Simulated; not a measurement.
# S2Li4, r2SCAN: a self-consistent calculation at fixed positions

Program: an electronic-structure code (development build), plane waves with its own PAW datasets. The cell is strained, with displaced atoms. It was generated, and needn't be a real material.

## Input

Lengths are in Å, energies in eV and positions fractional. Keys for the starting density, mixing and convergence are left out.

```yaml
crystal:
  lattice:
    - [-2.792086, 0.075405, 2.777597]
    - [2.87716, -0.015747, 2.862671]
    - [-0.091152, 5.623067, 0.059657]
  atoms:
    - { symbol: S, position: [0.001449, 0.938243, 0.969545] }
    - { symbol: S, position: [0.49031, 0.482543, 0.460731] }
    - { symbol: Li, position: [0.065536, 0.478784, 0.293918] }
    - { symbol: Li, position: [0.486186, 0.019437, 0.754909] }
    - { symbol: Li, position: [0.079718, 0.461487, 0.741939] }
    - { symbol: Li, position: [0.522425, 0.973382, 0.232341] }
kpoints:
  mp_grid: { grid: [5, 5, 3], shift: [0.0, 0.5, 0.5] }
magnetization:
  spin_polarized: false
scf:
  occupations: { method: methfessel_paxton, width: 0.2492 }
  lower_state_search: "off"
hamiltonian:
  pseudopotentials: { kind: paw }
  xc: r2scan
basis:
  ecutwfc: 500
```

## Result

- Free energy: -2640.2226 eV per cell, -440.0371 eV per atom (its zero depends on the PAW datasets)
- Energy extrapolated to zero smearing: -2640.2226 eV per cell
- Valence electrons: 24
- k-points at the start of the run: 38
- Spin: not polarised

Electrons near each atom are the smooth valence density's integral over a sphere (radii in Å: S 1.32, Li 1.40). The spheres may overlap, only waves up to 11 Å⁻¹ are summed, and the values aren't ionic charges.

| Atom | Electrons |
|---|---|
| S 1 | 5.45 |
| S 2 | 5.54 |
| Li 3 | 3.34 |
| Li 4 | 2.98 |
| Li 5 | 3.07 |
| Li 6 | 2.98 |

Long-wave Fourier components of the smooth valence density, as its integral over the cell times exp(-iG·r), in electrons:

| h k l | d, Å | Re | Im |
|---|---|---|---|
| 0 0 1 | 5.620 | -0.36 | -0.17 |
| 0 1 0 | 4.059 | -0.26 | 0.39 |
| 1 0 0 | 3.936 | -0.41 | -2.08 |
| 0 1 -1 | 3.302 | 6.44 | 0.30 |
| 1 0 1 | 3.283 | 5.90 | 1.87 |
| 0 1 1 | 3.278 | 7.27 | 2.98 |
| 1 0 -1 | 3.168 | 4.41 | -0.82 |
| 1 -1 0 | 2.833 | -1.66 | 1.30 |
| 1 1 0 | 2.819 | -2.45 | 2.31 |
| 0 0 2 | 2.810 | -2.54 | 2.54 |
| 1 -1 1 | 2.563 | 0.78 | -0.96 |
| 1 1 1 | 2.542 | 0.07 | -0.06 |
| 1 1 -1 | 2.498 | 0.31 | 0.31 |
| 1 -1 -1 | 2.497 | -0.62 | -0.85 |

This state isn't known to be the ground state.
